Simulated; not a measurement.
# IrS4Mo2, BLYP: a self-consistent calculation at fixed positions

Program: an electronic-structure code (development build), plane waves with its own PAW datasets. The cell is a known structure type with other elements put in, at an estimated volume. It was generated, and needn't be a real material.

## Input

Lengths are in Å, energies in eV and positions fractional. Keys for the starting density, mixing and convergence are left out.

```yaml
crystal:
  lattice:
    - [0.0, 3.287297, 0.0]
    - [3.706289, -1.643649, 5.17834]
    - [2.859778, 0.0, -5.17834]
  atoms:
    - { symbol: Ir, position: [0.0, 0.0, 0.0] }
    - { symbol: S, position: [0.3622, 0.7244, 0.0228] }
    - { symbol: S, position: [0.6378, 0.2756, 0.9772] }
    - { symbol: S, position: [0.1045, 0.209, 0.4411] }
    - { symbol: S, position: [0.8955, 0.791, 0.5589] }
    - { symbol: Mo, position: [0.2569, 0.5138, 0.3095] }
    - { symbol: Mo, position: [0.7431, 0.4862, 0.6905] }
kpoints:
  mp_grid: { grid: [6, 3, 4], shift: [0.0, 0.5, 0.0] }
magnetization:
  spin_polarized: false
scf:
  occupations: { method: fermi_dirac }
  lower_state_search: "off"
hamiltonian:
  pseudopotentials: { kind: paw }
  xc: blyp
basis:
  ecutwfc: 420
```

## Result

- Free energy: -25528.2275 eV per cell, -3646.8896 eV per atom (its zero depends on the PAW datasets)
- Energy extrapolated to zero smearing: -25528.1771 eV per cell
- Valence electrons: 69
- k-points at the start of the run: 38
- Spin: not polarised

Electrons near each atom are the smooth valence density's integral over a sphere (radii in Å: Ir 1.40, S 1.32, Mo 1.40). The spheres may overlap, only waves up to 11 Å⁻¹ are summed, and the values aren't ionic charges.

| Atom | Electrons |
|---|---|
| Ir 1 | 16.21 |
| S 2 | 5.61 |
| S 3 | 5.61 |
| S 4 | 5.70 |
| S 5 | 5.70 |
| Mo 6 | 12.91 |
| Mo 7 | 12.91 |

Long-wave Fourier components of the smooth valence density, as its integral over the cell times exp(-iG·r), in electrons:

| h k l | d, Å | Re | Im |
|---|---|---|---|
| 0 1 0 | 5.748 | -7.82 | 0.00 |
| 0 0 1 | 5.339 | 6.29 | 0.00 |
| 0 1 -1 | 5.178 | 18.7 | 0.00 |
| 0 1 1 | 3.272 | 14.7 | 0.00 |
| 0 2 -1 | 3.162 | 7.70 | 0.00 |
| 1 0 0 | 3.161 | 10.5 | 0.00 |
| 1 -1 0 | 3.161 | 10.5 | 0.00 |
| 0 1 -2 | 2.956 | 17.1 | 0.00 |
| 0 2 0 | 2.874 | 15.3 | 0.00 |
| 1 0 -1 | 2.873 | 18.4 | 0.00 |
| 1 -1 1 | 2.873 | 18.4 | 0.00 |
| 0 0 2 | 2.670 | 6.14 | 0.00 |
| 0 2 -2 | 2.589 | -9.36 | 0.00 |
| 1 0 1 | 2.589 | -10.1 | 0.00 |

This state isn't known to be the ground state.
